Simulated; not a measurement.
# Os2P4, PBEsol: a self-consistent calculation at fixed positions

Program: an electronic-structure code (development build), plane waves with its own PAW datasets. The cell is strained, with displaced atoms. It was generated, and needn't be a real material. It carries a charge of +2 e.

## Input

Lengths are in Å, energies in eV and positions fractional. Keys for the starting density, mixing and convergence are left out.

```yaml
crystal:
  lattice:
    - [5.171579, 0.014373, 0.039498]
    - [0.016604, 5.997684, -0.140564]
    - [0.022561, -0.069498, 2.872441]
  atoms:
    - { symbol: Os, position: [0.064299, 0.986723, 0.996507] }
    - { symbol: Os, position: [0.513478, 0.468625, 0.528553] }
    - { symbol: P, position: [0.134038, 0.396875, 0.958633] }
    - { symbol: P, position: [0.821568, 0.631821, 0.933334] }
    - { symbol: P, position: [0.660111, 0.070951, 0.472749] }
    - { symbol: P, position: [0.318652, 0.87653, 0.553497] }
kpoints:
  mp_grid: { grid: [4, 3, 6], shift: [0.5, 0.5, 0.0] }
magnetization:
  spin_polarized: false
scf:
  occupations: { method: fermi_dirac }
  lower_state_search: "off"
hamiltonian:
  pseudopotentials: { kind: paw }
  xc: pbesol
total_charge: 2
basis:
  ecutwfc: 420
```

## Result

- Free energy: -25490.1125 eV per cell, -4248.3521 eV per atom (its zero depends on the PAW datasets)
- Energy extrapolated to zero smearing: -25490.0475 eV per cell
- Valence electrons: 50
- k-points at the start of the run: 36
- Spin: not polarised

Electrons near each atom are the smooth valence density's integral over a sphere (radii in Å: Os 1.40, P 1.39). The spheres may overlap, only waves up to 11 Å⁻¹ are summed, and the values aren't ionic charges.

| Atom | Electrons |
|---|---|
| Os 1 | 15.40 |
| Os 2 | 14.83 |
| P 3 | 4.60 |
| P 4 | 4.88 |
| P 5 | 4.46 |
| P 6 | 6.01 |

Long-wave Fourier components of the smooth valence density, as the integral over the cell of the density times exp(-iG·r), in electrons:

| h k l | d, Å | Re | Im |
|---|---|---|---|
| 0 1 0 | 5.992 | 0.78 | 0.00 |
| 1 0 0 | 5.171 | -0.50 | -3.77 |
| 1 1 0 | 3.927 | 17.4 | -2.51 |
| 1 -1 0 | 3.903 | 16.7 | -7.90 |
| 0 2 0 | 2.996 | 18.6 | 5.35 |
| 0 0 1 | 2.870 | 0.09 | 3.16 |
| 0 1 -1 | 2.638 | 12.0 | 3.65 |
| 1 2 0 | 2.599 | 3.66 | -3.60 |
| 1 -2 0 | 2.586 | -4.19 | -0.74 |
| 2 0 0 | 2.586 | 10.5 | -7.18 |
| 0 1 1 | 2.542 | 11.1 | 0.32 |
| 1 0 1 | 2.526 | 16.5 | -4.23 |
| 1 0 -1 | 2.493 | 15.5 | -2.47 |
| 2 1 0 | 2.379 | -3.63 | -5.26 |

This state isn't known to be the ground state.
